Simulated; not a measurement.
# Li2Ni2F8, PBEsol: a self-consistent calculation at fixed positions

Program: an electronic-structure code (development build), plane waves with its own PAW datasets. The cell is a known structure type with other elements put in, at an estimated volume. It was generated, and needn't be a real material.

## Input

Lengths are in Å, energies in eV and positions fractional. Keys for the starting density, mixing and convergence are left out.

```yaml
crystal:
  lattice:
    - [3.37712441, 0.0, 0.0]
    - [1.6885627, -6.9896693, 0.0]
    - [0.0, 0.0, -4.92642719]
  atoms:
    - { symbol: Li, position: [0.3083, 0.3834, 0.75] }
    - { symbol: Li, position: [0.6917, 0.6166, 0.25] }
    - { symbol: Ni, position: [0.0822, 0.8356, 0.75], spin: 2.0 }
    - { symbol: Ni, position: [0.9178, 0.1644, 0.25], spin: -2.0 }
    - { symbol: F, position: [0.1672, 0.6656, 0.4962] }
    - { symbol: F, position: [0.8328, 0.3344, 0.9962] }
    - { symbol: F, position: [0.8328, 0.3344, 0.5038] }
    - { symbol: F, position: [0.1672, 0.6656, 0.0038] }
    - { symbol: F, position: [0.0, 0.0, 0.0] }
    - { symbol: F, position: [0.0, 0.0, 0.5] }
    - { symbol: F, position: [0.5827, 0.8346, 0.75] }
    - { symbol: F, position: [0.4173, 0.1654, 0.25] }
kpoints:
  mp_grid: { grid: [6, 3, 4], shift: [0.5, 0.0, 0.0] }
magnetization:
  spin_polarized: true
scf:
  occupations: { method: fermi_dirac, width: 0.0123 }
hamiltonian:
  pseudopotentials: { kind: paw }
  xc: pbesol
basis:
  ecutwfc: 420
```

## Result

- Free energy: -18417.7651 eV per cell, -1534.8138 eV per atom (its zero depends on the PAW datasets)
- Energy extrapolated to zero smearing: -18417.7647 eV per cell
- Valence electrons: 98
- k-points at the start of the run: 27
- Spin: collinear
- Total spin moment of the cell: about -0.7 μB

Electrons near each atom are the smooth valence density's integral over a sphere (radii in Å: Li 1.40, Ni 1.38, F 0.96). The spheres may overlap, only waves up to 11 Å⁻¹ are summed, and the values aren't ionic charges. The spin moments are the program's own, from other spheres that don't overlap.

| Atom | Electrons | Spin moment, μB |
|---|---|---|
| Li 1 | 2.83 | 0.00 |
| Li 2 | 2.83 | 0.00 |
| Ni 3 | 21.55 | -0.25 |
| Ni 4 | 21.55 | -0.25 |
| F 5 | 6.78 | -0.03 |
| F 6 | 6.78 | -0.03 |
| F 7 | 6.78 | -0.03 |
| F 8 | 6.78 | -0.03 |
| F 9 | 6.93 | 0.00 |
| F 10 | 6.93 | 0.00 |
| F 11 | 6.93 | 0.00 |
| F 12 | 6.93 | 0.00 |

Long-wave Fourier components of the smooth valence density, as its integral over the cell times exp(-iG·r), in electrons:

| h k l | d, Å | Re | Im |
|---|---|---|---|
| 0 1 0 | 6.990 | 19.9 | 0.00 |
| 0 1 1 | 4.027 | -32.8 | 0.00 |
| 0 1 -1 | 4.027 | 32.8 | 0.00 |
| 0 2 0 | 3.495 | -18.5 | 0.00 |
| 1 0 0 | 3.283 | 35.6 | 0.00 |
| 1 1 0 | 3.283 | 35.6 | 0.00 |
| 0 2 1 | 2.850 | -36.2 | 0.00 |
| 0 2 -1 | 2.850 | 36.2 | 0.00 |
| 1 2 0 | 2.735 | -6.93 | 0.00 |
| 1 -1 0 | 2.735 | -6.93 | 0.00 |
| 1 0 1 | 2.732 | 10.3 | 0.00 |
| 1 0 -1 | 2.732 | -10.3 | 0.00 |
| 1 1 1 | 2.732 | -10.3 | 0.00 |
| 1 1 -1 | 2.732 | 10.3 | 0.00 |

This state isn't known to be the ground state.
